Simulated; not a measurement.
# Cl2, PBE: a self-consistent calculation at fixed positions

Program: an electronic-structure code (development build), plane waves with its own PAW datasets. The system is an isolated atom, molecule or cluster in a periodic box.

## Input

Lengths are in Å, energies in eV and positions fractional. Keys for the starting density, mixing and convergence are left out.

```yaml
crystal:
  lattice:
    - [10.508987, 0.0, 0.0]
    - [0.0, 12.421702, 0.0]
    - [0.0, 0.0, 11.816418]
  atoms:
    - { symbol: Cl, position: [0.484597203, 0.572929774, 0.457009798], spin: 2.0 }
    - { symbol: Cl, position: [0.515402797, 0.427070226, 0.542990202] }
kpoints:
  mp_grid: { grid: [1, 1, 1], shift: [0.0, 0.0, 0.0] }
magnetization:
  spin_polarized: true
scf:
  occupations: { method: gaussian, width: 0.0925 }
hamiltonian:
  pseudopotentials: { kind: paw }
  xc: pbe
basis:
  ecutwfc: 420
```

## Result

- Free energy: -2158.8102 eV per cell, -1079.4051 eV per atom (its zero depends on the PAW datasets)
- Energy extrapolated to zero smearing: -2158.8102 eV per cell
- Valence electrons: 14
- k-points at the start of the run: 1
- Spin: collinear, with every site's spin moment under 0.01 μB

Electrons near each atom are the smooth valence density's integral over a sphere (radii in Å: Cl 1.28). The spheres may overlap, only waves up to 11 Å⁻¹ are summed, and the values aren't ionic charges.

| Atom | Electrons |
|---|---|
| Cl 1 | 6.09 |
| Cl 2 | 6.09 |

Long-wave Fourier components of the smooth valence density, as its integral over the cell times exp(-iG·r), in electrons:

| h k l | d, Å | Re | Im |
|---|---|---|---|
| 0 1 0 | 12.422 | -12.1 | 0.00 |
| 0 0 1 | 11.816 | -12.9 | 0.00 |
| 1 0 0 | 10.509 | -13.1 | 0.00 |
| 0 1 1 | 8.562 | 12.5 | 0.00 |
| 0 1 -1 | 8.562 | 9.62 | 0.00 |
| 1 1 0 | 8.023 | 11.8 | 0.00 |
| 1 -1 0 | 8.023 | 10.8 | 0.00 |
| 1 0 1 | 7.853 | 11.7 | 0.00 |
| 1 0 -1 | 7.853 | 12.3 | 0.00 |
| 1 1 1 | 6.638 | -11.9 | 0.00 |
| 1 1 -1 | 6.638 | -9.75 | 0.00 |
| 1 -1 1 | 6.638 | -8.25 | 0.00 |
| 1 -1 -1 | 6.638 | -11.5 | 0.00 |
| 0 2 0 | 6.211 | 7.26 | 0.00 |

This state isn't known to be the ground state.
